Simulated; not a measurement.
# TbN2, r2SCAN with spin-orbit coupling: a self-consistent calculation at fixed positions

Program: an electronic-structure code (development build), plane waves with its own PAW datasets. The cell is a known structure type with other elements put in, at an estimated volume. It was generated, and needn't be a real material.

## Input

Lengths are in Å, energies in eV and positions fractional. Keys for the starting density, mixing and convergence are left out.

```yaml
crystal:
  lattice:
    - [0.0, 2.720689, 2.720689]
    - [2.720689, 0.0, 2.720689]
    - [2.720689, 2.720689, 0.0]
  atoms:
    - { symbol: Tb, position: [0.0, 0.0, 0.0], spin: 6, spin_axis: [0.05467, 0.98156, -0.18318] }
    - { symbol: "N", position: [0.25, 0.25, 0.25] }
    - { symbol: "N", position: [0.75, 0.75, 0.75] }
kpoints:
  mp_grid: { grid: [6, 6, 6], shift: [0.0, 0.0, 0.0] }
magnetization:
  noncollinear: true
  spin_orbit: true
scf:
  occupations: { method: gaussian, width: 0.0246 }
hamiltonian:
  pseudopotentials: { kind: paw_fr }
  xc: r2scan
basis:
  ecutwfc: 500
```

## Result

- Free energy: -10707.4499 eV per cell, -3569.1500 eV per atom (its zero depends on the PAW datasets)
- Energy extrapolated to zero smearing: -10707.4497 eV per cell
- Valence electrons: 29
- k-points at the start of the run: 112
- Spin: spinor wavefunctions
- Total spin moment of the cell: about (0.3, 4.8, -0.9) μB

Electrons near each atom are the smooth valence density's integral over a sphere (radii in Å: Tb 1.40, N 1.02). The spheres may overlap, only waves up to 11 Å⁻¹ are summed, and the values aren't ionic charges. The spin moments are the program's own, under a smooth weight round each atom that overlaps its neighbours', so an atom can show some of a neighbour's spin and they needn't add up to the total.

| Atom | Electrons | Spin moment (x, y, z), μB |
|---|---|---|
| Tb 1 | 16.84 | 0.33, 5.93, -1.11 |
| N 2 | 4.67 | -0.03, -0.50, 0.09 |
| N 3 | 4.67 | -0.03, -0.50, 0.09 |

Long-wave Fourier components of the smooth valence density, as its integral over the cell times exp(-iG·r), in electrons:

| h k l | d, Å | Re | Im |
|---|---|---|---|
| 0 0 1 | 3.142 | 11.8 | 0.00 |
| 0 1 0 | 3.142 | 11.8 | 0.00 |
| 1 0 0 | 3.142 | 11.8 | 0.00 |
| 1 1 1 | 3.142 | 11.8 | 0.00 |
| 0 1 1 | 2.721 | 4.25 | 0.00 |
| 1 0 1 | 2.721 | 4.26 | 0.00 |
| 1 1 0 | 2.721 | 4.25 | 0.00 |
| 0 1 -1 | 1.924 | 10.8 | 0.00 |
| 1 0 -1 | 1.924 | 10.8 | 0.00 |
| 1 1 2 | 1.924 | 10.8 | 0.00 |
| 1 2 1 | 1.924 | 10.8 | 0.00 |
| 1 -1 0 | 1.924 | 10.8 | 0.00 |
| 2 1 1 | 1.924 | 10.8 | 0.00 |
| 0 1 2 | 1.641 | 5.39 | 0.00 |

This state isn't known to be the ground state. An open f shell has many self-consistent states, and a run often ends in a higher one.
